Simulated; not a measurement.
# Pt2Sb2Pr, PBE: a self-consistent calculation at fixed positions

Program: an electronic-structure code (development build), plane waves with its own PAW datasets. The cell is a crystal's, with a point defect. It was generated, and needn't be a real material.

## Input

Lengths are in Å, energies in eV and positions fractional. Keys for the starting density, mixing and convergence are left out.

```yaml
crystal:
  lattice:
    - [0.125261, 4.580772, -0.08857]
    - [4.656067, 0.125261, -0.016394]
    - [2.409561, 2.455106, -5.383456]
  atoms:
    - { symbol: Pt, position: [0.372669, 0.392216, 0.297169] }
    - { symbol: Sb, position: [0.609651, 0.62289, 0.719851] }
    - { symbol: Pr, position: [0.03869, 0.026915, 0.98944] }
    - { symbol: Pt, position: [0.731735, 0.188407, 0.526883] }
    - { symbol: Sb, position: [0.233357, 0.739719, 0.51773] }
kpoints:
  mp_grid: { grid: [4, 4, 4], shift: [0.0, 0.0, 0.5] }
magnetization:
  spin_polarized: false
scf:
  occupations: { method: fermi_dirac }
  lower_state_search: "off"
hamiltonian:
  pseudopotentials: { kind: paw }
  xc: pbe
basis:
  ecutwfc: 420
```

## Result

- Free energy: -44948.9644 eV per cell, -8989.7929 eV per atom (its zero depends on the PAW datasets)
- Energy extrapolated to zero smearing: -44948.6873 eV per cell
- Valence electrons: 79
- k-points at the start of the run: 32
- Spin: not polarised

Electrons near each atom are the smooth valence density's integral over a sphere (radii in Å: Pt 1.40, Sb 1.40, Pr 1.40). The spheres may overlap, only waves up to 11 Å⁻¹ are summed, and the values aren't ionic charges.

| Atom | Electrons |
|---|---|
| Pt 1 | 17.11 |
| Sb 2 | 13.59 |
| Pr 3 | 10.34 |
| Pt 4 | 17.23 |
| Sb 5 | 13.55 |

Long-wave Fourier components of the smooth valence density, as the integral over the cell of the density times exp(-iG·r), in electrons:

| h k l | d, Å | Re | Im |
|---|---|---|---|
| 0 0 1 | 5.328 | -24.5 | 2.09 |
| 0 1 1 | 4.271 | -6.73 | 5.20 |
| 1 0 1 | 4.262 | -4.71 | -1.82 |
| 0 1 0 | 4.254 | -6.30 | -4.04 |
| 1 0 0 | 4.146 | -10.8 | -2.11 |
| 1 1 1 | 3.353 | 5.35 | -8.44 |
| 1 -1 0 | 3.176 | 6.24 | 4.50 |
| 1 1 2 | 2.879 | 13.2 | -0.69 |
| 1 0 2 | 2.859 | 24.8 | 0.56 |
| 0 1 2 | 2.830 | 25.0 | -4.43 |
| 0 1 -1 | 2.815 | 16.2 | -1.79 |
| 1 1 0 | 2.798 | 23.5 | 6.08 |
| 1 -1 1 | 2.756 | 18.2 | -6.80 |
| 1 0 -1 | 2.755 | 20.9 | -2.23 |

This state isn't known to be the ground state. Spin polarisation was switched off, and a magnetic state may lie much lower.
